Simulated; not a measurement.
# F6VKCs2, r2SCAN: a self-consistent calculation at fixed positions

Program: an electronic-structure code (development build), plane waves with its own PAW datasets. The cell is a crystal's, with a point defect. It was generated, and needn't be a real material.

## Input

Lengths are in Å, energies in eV and positions fractional. Keys for the starting density, mixing and convergence are left out.

```yaml
crystal:
  lattice:
    - [-0.123518, 4.59322, 4.586052]
    - [4.651185, -0.098243, 4.560776]
    - [4.565614, 4.482373, -0.012671]
  atoms:
    - { symbol: F, position: [0.780595, 0.198469, 0.216049] }
    - { symbol: F, position: [0.230304, 0.775968, 0.217755] }
    - { symbol: F, position: [0.209396, 0.772234, 0.800754] }
    - { symbol: V, position: [0.781435, 0.223573, 0.802191] }
    - { symbol: F, position: [0.220068, 0.226775, 0.790609] }
    - { symbol: F, position: [0.776201, 0.792249, 0.221289] }
    - { symbol: K, position: [0.494674, 0.489492, 0.503486] }
    - { symbol: F, position: [0.009221, 0.98601, 0.003283] }
    - { symbol: Cs, position: [0.25194, 0.242315, 0.243501] }
    - { symbol: Cs, position: [0.758103, 0.733125, 0.752387] }
kpoints:
  mp_grid: { grid: [4, 4, 4], shift: [0.5, 0.0, 0.5] }
magnetization:
  spin_polarized: false
scf:
  occupations: { method: fermi_dirac }
  lower_state_search: "off"
hamiltonian:
  pseudopotentials: { kind: paw }
  xc: r2scan
total_charge: -2
basis:
  ecutwfc: 500
```

## Result

- Free energy: -20674.5959 eV per cell, -2067.4596 eV per atom (its zero depends on the PAW datasets)
- Energy extrapolated to zero smearing: -20674.4886 eV per cell
- Valence electrons: 84
- k-points at the start of the run: 32
- Spin: not polarised

Electrons near each atom are the smooth valence density's integral over a sphere (radii in Å: F 0.96, V 1.40, K 1.40, Cs 1.40). The spheres may overlap, only waves up to 11 Å⁻¹ are summed, and the values aren't ionic charges.

| Atom | Electrons |
|---|---|
| F 1 | 6.70 |
| F 2 | 6.71 |
| F 3 | 6.70 |
| V 4 | 11.95 |
| F 5 | 6.71 |
| F 6 | 6.70 |
| K 7 | 7.99 |
| F 8 | 6.69 |
| Cs 9 | 6.75 |
| Cs 10 | 6.75 |

Long-wave Fourier components of the smooth valence density, as its integral over the cell times exp(-iG·r), in electrons:

| h k l | d, Å | Re | Im |
|---|---|---|---|
| 1 0 0 | 5.423 | 7.86 | 3.56 |
| 0 1 0 | 5.384 | 7.67 | -3.98 |
| 0 0 1 | 5.254 | 10.9 | 3.51 |
| 1 1 1 | 5.235 | 9.85 | 3.19 |
| 0 1 1 | 4.666 | 20.7 | -3.36 |
| 1 0 1 | 4.583 | 13.1 | 2.25 |
| 1 1 0 | 4.580 | 20.1 | 1.96 |
| 1 -1 0 | 3.346 | 5.47 | 1.27 |
| 1 0 -1 | 3.282 | 11.6 | -0.96 |
| 1 2 1 | 3.255 | 11.4 | 0.44 |
| 2 1 1 | 3.244 | 5.42 | 5.51 |
| 0 1 -1 | 3.236 | 5.46 | 1.30 |
| 1 1 2 | 3.199 | 7.02 | 2.57 |
| 1 -1 -1 | 2.847 | -3.94 | 2.30 |

This state isn't known to be the ground state.
